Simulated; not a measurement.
# CeSi2Cr2C, PBE: a self-consistent calculation at fixed positions

Program: an electronic-structure code (development build), plane waves with its own PAW datasets. The cell is strained, with displaced atoms. It was generated, and needn't be a real material.

## Input

Lengths are in Å, energies in eV and positions fractional. Keys for the starting density, mixing and convergence are left out.

```yaml
crystal:
  lattice:
    - [4.026364, -0.018426, 0.015982]
    - [-0.018426, 3.978815, -0.016248]
    - [0.02105, -0.0214, 5.319187]
  atoms:
    - { symbol: Ce, position: [0.951277, 0.958631, 0.001881] }
    - { symbol: Si, position: [0.496979, 0.468211, 0.232359] }
    - { symbol: Si, position: [0.50802, 0.448138, 0.766815] }
    - { symbol: Cr, position: [0.967847, 0.452978, 0.531491] }
    - { symbol: Cr, position: [0.511613, 0.033135, 0.485717] }
    - { symbol: C, position: [0.964853, 0.991183, 0.478348] }
kpoints:
  mp_grid: { grid: [5, 5, 4], shift: [0.0, 0.0, 0.5] }
magnetization:
  spin_polarized: false
scf:
  occupations: { method: fermi_dirac, width: 0.0344 }
  lower_state_search: "off"
hamiltonian:
  pseudopotentials: { kind: paw }
  xc: pbe
basis:
  ecutwfc: 420
```

## Result

- Free energy: -14855.0544 eV per cell, -2475.8424 eV per atom (its zero depends on the PAW datasets)
- Energy extrapolated to zero smearing: -14855.0414 eV per cell
- Valence electrons: 52
- k-points at the start of the run: 50
- Spin: not polarised

Electrons near each atom are the smooth valence density's integral over a sphere (radii in Å: Ce 1.40, Si 1.40, Cr 1.40, C 1.06). The spheres may overlap, only waves up to 11 Å⁻¹ are summed, and the values aren't ionic charges.

| Atom | Electrons |
|---|---|
| Ce 1 | 9.44 |
| Si 2 | 3.73 |
| Si 3 | 3.88 |
| Cr 4 | 14.21 |
| Cr 5 | 14.34 |
| C 6 | 4.00 |

Long-wave Fourier components of the smooth valence density, as its integral over the cell times exp(-iG·r), in electrons:

| h k l | d, Å | Re | Im |
|---|---|---|---|
| 0 0 1 | 5.319 | -18.2 | 0.75 |
| 1 0 0 | 4.026 | 5.21 | 5.90 |
| 0 1 0 | 3.979 | 5.92 | -4.69 |
| 1 0 1 | 3.222 | 2.20 | 0.74 |
| 0 1 -1 | 3.198 | 1.19 | 9.14 |
| 1 0 -1 | 3.198 | 2.80 | -4.09 |
| 0 1 1 | 3.174 | 2.33 | 2.87 |
| 1 -1 0 | 2.843 | -9.98 | -0.38 |
| 1 1 0 | 2.817 | -9.33 | 1.46 |
| 0 0 2 | 2.659 | 20.4 | -1.35 |
| 1 -1 1 | 2.519 | 17.5 | -1.05 |
| 1 -1 -1 | 2.496 | 17.4 | 1.35 |
| 1 1 -1 | 2.490 | 14.6 | 3.63 |
| 1 1 1 | 2.489 | 16.7 | 1.68 |

This state isn't known to be the ground state.
